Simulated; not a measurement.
# Hg6P2S8, a composed functional: a self-consistent calculation at fixed positions

Program: an electronic-structure code (development build), plane waves with its own PAW datasets. The cell is a known structure type with other elements put in, at an estimated volume. It was generated, and needn't be a real material.

## Input

Lengths are in Å, energies in eV and positions fractional. Keys for the starting density, mixing and convergence are left out.

```yaml
crystal:
  lattice:
    - [8.044527, 0.0, 0.0]
    - [0.0, 7.002739, 0.0]
    - [0.0, 0.0, 6.710972]
  atoms:
    - { symbol: Hg, position: [0.74561, 0.17836, 0.0873] }
    - { symbol: Hg, position: [0.75439, 0.82164, 0.5873] }
    - { symbol: Hg, position: [0.25439, 0.17836, 0.0873] }
    - { symbol: Hg, position: [0.24561, 0.82164, 0.5873] }
    - { symbol: P, position: [0.0, 0.32341, 0.5999] }
    - { symbol: P, position: [0.5, 0.67659, 0.0999] }
    - { symbol: Hg, position: [0.0, 0.64755, 0.09834] }
    - { symbol: Hg, position: [0.5, 0.35245, 0.59834] }
    - { symbol: S, position: [0.0, 0.31751, 0.2584] }
    - { symbol: S, position: [0.5, 0.68249, 0.7584] }
    - { symbol: S, position: [0.0, 0.6281, 0.7176] }
    - { symbol: S, position: [0.5, 0.3719, 0.2176] }
    - { symbol: S, position: [0.73302, 0.832, 0.2102] }
    - { symbol: S, position: [0.76698, 0.168, 0.7102] }
    - { symbol: S, position: [0.26698, 0.832, 0.2102] }
    - { symbol: S, position: [0.23302, 0.168, 0.7102] }
kpoints:
  mp_grid: { grid: [3, 3, 3], shift: [0.5, 0.0, 0.0] }
magnetization:
  spin_polarized: false
scf:
  occupations: { method: fermi_dirac }
  lower_state_search: "off"
hamiltonian:
  pseudopotentials: { kind: paw }
  xc: { exchange: r2scan, correlation: pbe }
basis:
  ecutwfc: 500
```

## Result

- Free energy: -91718.4834 eV per cell, -5732.4052 eV per atom (its zero depends on the PAW datasets)
- Energy extrapolated to zero smearing: -91718.3701 eV per cell
- Valence electrons: 178
- k-points at the start of the run: 8
- Spin: not polarised

Electrons near each atom are the smooth valence density's integral over a sphere (radii in Å: Hg 1.40, P 1.39, S 1.32). The spheres may overlap, only waves up to 11 Å⁻¹ are summed, and the values aren't ionic charges.

| Atom | Electrons |
|---|---|
| Hg 1 | 18.60 |
| Hg 2 | 18.60 |
| Hg 3 | 18.60 |
| Hg 4 | 18.60 |
| P 5 | 4.55 |
| P 6 | 4.55 |
| Hg 7 | 18.58 |
| Hg 8 | 18.58 |
| S 9 | 5.43 |
| S 10 | 5.43 |
| S 11 | 5.42 |
| S 12 | 5.42 |
| S 13 | 5.39 |
| S 14 | 5.39 |
| S 15 | 5.39 |
| S 16 | 5.39 |

Long-wave Fourier components of the smooth valence density, as its integral over the cell times exp(-iG·r), in electrons:

| h k l | d, Å | Re | Im |
|---|---|---|---|
| 0 1 0 | 7.003 | 4.98 | 0.00 |
| 1 1 0 | 5.282 | 0.00 | 19.1 |
| 1 -1 0 | 5.282 | 0.00 | -19.1 |
| 1 0 1 | 5.153 | 17.5 | -12.8 |
| 1 0 -1 | 5.153 | 17.5 | 12.8 |
| 0 1 1 | 4.845 | -11.6 | -21.4 |
| 0 1 -1 | 4.845 | 11.6 | -21.4 |
| 1 1 1 | 4.151 | -12.6 | 8.34 |
| 1 1 -1 | 4.151 | -12.6 | -8.34 |
| 1 -1 1 | 4.151 | -12.6 | 8.34 |
| 1 -1 -1 | 4.151 | -12.6 | -8.34 |
| 2 0 0 | 4.022 | -24.4 | 0.00 |
| 0 2 0 | 3.501 | -56.5 | 0.00 |
| 2 1 0 | 3.488 | -56.4 | 0.00 |

This state isn't known to be the ground state.
